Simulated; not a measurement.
# Sr2GaTaO6, a composed functional: a self-consistent calculation at fixed positions

Program: an electronic-structure code (development build), plane waves with its own PAW datasets. The cell matches entry 2100516 of the Crystallography Open Database, at 1.038 times its volume per atom.

## Input

Lengths are in Å, energies in eV and positions fractional. Keys for the starting density, mixing and convergence are left out.

```yaml
crystal:
  lattice:
    - [0.0, 5.645983, 0.0]
    - [5.645983, 0.0, 0.0]
    - [2.822992, 2.822992, -3.997424]
  atoms:
    - { symbol: Sr, position: [0.75, 0.25, 0.5] }
    - { symbol: Sr, position: [0.25, 0.75, 0.5] }
    - { symbol: Ga, position: [0.0, 0.0, 0.0] }
    - { symbol: Ta, position: [0.5, 0.5, 0.0] }
    - { symbol: O, position: [0.2499, 0.2499, 0.5002] }
    - { symbol: O, position: [0.7501, 0.7501, 0.4998] }
    - { symbol: O, position: [0.2327, 0.2671, 0.0] }
    - { symbol: O, position: [0.2671, 0.7673, 0.0] }
    - { symbol: O, position: [0.7673, 0.7329, 0.0] }
    - { symbol: O, position: [0.7329, 0.2327, 0.0] }
kpoints:
  mp_grid: { grid: [4, 4, 5], shift: [0.0, 0.0, 0.0] }
magnetization:
  spin_polarized: false
scf:
  occupations: { method: fermi_dirac }
  lower_state_search: "off"
hamiltonian:
  pseudopotentials: { kind: paw }
  xc: { exchange: rpbe, correlation: pbe }
basis:
  ecutwfc: 420
```

## Result

- Free energy: -24262.6925 eV per cell, -2426.2693 eV per atom (its zero depends on the PAW datasets)
- Energy extrapolated to zero smearing: -24262.6925 eV per cell
- Valence electrons: 82
- k-points at the start of the run: 42
- Spin: not polarised

Electrons near each atom are the smooth valence density's integral over a sphere (radii in Å: Sr 1.40, Ga 1.40, Ta 1.40, O 0.95). The spheres may overlap, only waves up to 11 Å⁻¹ are summed, and the values aren't ionic charges.

| Atom | Electrons |
|---|---|
| Sr 1 | 8.03 |
| Sr 2 | 8.03 |
| Ga 3 | 12.76 |
| Ta 4 | 11.79 |
| O 5 | 5.76 |
| O 6 | 5.76 |
| O 7 | 5.76 |
| O 8 | 5.76 |
| O 9 | 5.76 |
| O 10 | 5.76 |

Long-wave Fourier components of the smooth valence density, as the integral over the cell of the density times exp(-iG·r), in electrons:

| h k l | d, Å | Re | Im |
|---|---|---|---|
| 0 1 0 | 4.612 | 1.51 | 0.00 |
| 1 0 0 | 4.612 | 1.51 | 0.00 |
| 0 1 1 | 4.612 | 1.51 | 0.00 |
| 1 0 1 | 4.612 | 1.51 | 0.00 |
| 0 0 1 | 3.997 | 16.7 | 0.00 |
| 1 1 1 | 3.992 | 16.4 | 0.00 |
| 1 -1 0 | 3.992 | 16.4 | 0.00 |
| 1 1 0 | 2.825 | 14.3 | 0.00 |
| 1 -1 1 | 2.825 | 14.3 | 0.00 |
| 1 -1 -1 | 2.825 | 14.3 | 0.00 |
| 1 1 2 | 2.825 | 14.3 | 0.00 |
| 0 2 1 | 2.823 | 14.9 | 0.00 |
| 2 0 1 | 2.823 | 14.9 | 0.00 |
| 0 1 -1 | 2.410 | 3.13 | 0.00 |

This state isn't known to be the ground state.
